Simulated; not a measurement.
# K2Al2S4O16, r2SCAN: a self-consistent calculation at fixed positions

Program: an electronic-structure code (development build), plane waves with its own PAW datasets. The cell is disordered. It was generated, and needn't be a real material.

## Input

Lengths are in Å, energies in eV and positions fractional. Keys for the starting density, mixing and convergence are left out.

```yaml
crystal:
  lattice:
    - [6.783855, 0.597862, 1.189871]
    - [-0.988174, 6.227078, 0.15346]
    - [-0.83951, 1.918028, 7.358171]
  atoms:
    - { symbol: K, position: [0.178711, 0.237894, 0.547671] }
    - { symbol: K, position: [0.951716, 0.241337, 0.14356] }
    - { symbol: Al, position: [0.181949, 0.772231, 0.450143] }
    - { symbol: Al, position: [0.711135, 0.862262, 0.497018] }
    - { symbol: S, position: [0.60256, 0.329631, 0.379678] }
    - { symbol: S, position: [0.884431, 0.583521, 0.366131] }
    - { symbol: S, position: [0.314799, 0.649236, 0.918742] }
    - { symbol: S, position: [0.631166, 0.322285, 0.700138] }
    - { symbol: O, position: [0.405841, 0.050367, 0.844092] }
    - { symbol: O, position: [0.008256, 0.530036, 0.729997] }
    - { symbol: O, position: [0.581612, 0.034811, 0.137666] }
    - { symbol: O, position: [0.627017, 0.634036, 0.792535] }
    - { symbol: O, position: [0.011123, 0.020441, 0.893758] }
    - { symbol: O, position: [0.747463, 0.983582, 0.855976] }
    - { symbol: O, position: [0.254594, 0.346866, 0.859615] }
    - { symbol: O, position: [0.608298, 0.354649, 0.977683] }
    - { symbol: O, position: [0.344165, 0.139973, 0.060898] }
    - { symbol: O, position: [0.529756, 0.826283, 0.016291] }
    - { symbol: O, position: [0.458062, 0.589032, 0.553863] }
    - { symbol: O, position: [0.447661, 0.0239, 0.363469] }
    - { symbol: O, position: [0.059024, 0.788101, 0.802106] }
    - { symbol: O, position: [0.401934, 0.857319, 0.637431] }
    - { symbol: O, position: [0.829399, 0.803584, 0.097965] }
    - { symbol: O, position: [0.385354, 0.454483, 0.18944] }
kpoints:
  mp_grid: { grid: [3, 3, 3], shift: [0.5, 0.0, 0.0] }
magnetization:
  spin_polarized: false
scf:
  occupations: { method: cold, width: 0.0242 }
  lower_state_search: "off"
hamiltonian:
  pseudopotentials: { kind: paw }
  xc: r2scan
basis:
  ecutwfc: 500
```

## Result

- Free energy: -16823.2526 eV per cell, -700.9689 eV per atom (its zero depends on the PAW datasets)
- Energy extrapolated to zero smearing: -16823.2528 eV per cell
- Valence electrons: 144
- k-points at the start of the run: 14
- Spin: not polarised

Electrons near each atom are the smooth valence density's integral over a sphere (radii in Å: K 1.40, Al 1.40, S 1.32, O 0.95). The spheres may overlap, only waves up to 11 Å⁻¹ are summed, and the values aren't ionic charges.

| Atom | Electrons |
|---|---|
| K 1 | 7.89 |
| K 2 | 7.87 |
| Al 3 | 1.60 |
| Al 4 | 1.62 |
| S 5 | 5.05 |
| S 6 | 5.18 |
| S 7 | 4.84 |
| S 8 | 4.83 |
| O 9 | 5.27 |
| O 10 | 5.33 |
| O 11 | 5.26 |
| O 12 | 5.35 |
| O 13 | 5.26 |
| O 14 | 5.25 |
| O 15 | 5.31 |
| O 16 | 5.26 |
| O 17 | 5.21 |
| O 18 | 5.27 |
| O 19 | 5.43 |
| O 20 | 5.42 |
| O 21 | 5.30 |
| O 22 | 5.41 |
| O 23 | 5.24 |
| O 24 | 5.35 |

Long-wave Fourier components of the smooth valence density, as the integral over the cell of the density times exp(-iG·r), in electrons:

| h k l | d, Å | Re | Im |
|---|---|---|---|
| 0 0 1 | 7.287 | 20.6 | 16.2 |
| 1 0 0 | 6.863 | -21.7 | -3.54 |
| 0 1 0 | 6.014 | 4.90 | -4.61 |
| 0 1 1 | 5.503 | 1.81 | -3.78 |
| 1 0 1 | 5.273 | 7.09 | 9.77 |
| 1 0 -1 | 4.758 | -8.63 | 2.77 |
| 1 -1 0 | 4.743 | 3.98 | 0.12 |
| 1 1 0 | 4.331 | -11.6 | 0.88 |
| 1 -1 -1 | 4.306 | 5.27 | 2.57 |
| 1 1 1 | 4.280 | 2.72 | 15.5 |
| 0 1 -1 | 4.085 | 23.5 | 0.82 |
| 1 -1 1 | 3.710 | 6.74 | 6.59 |
| 0 0 2 | 3.644 | 0.65 | 2.63 |
| 0 1 2 | 3.626 | 3.38 | -0.21 |

This state isn't known to be the ground state.
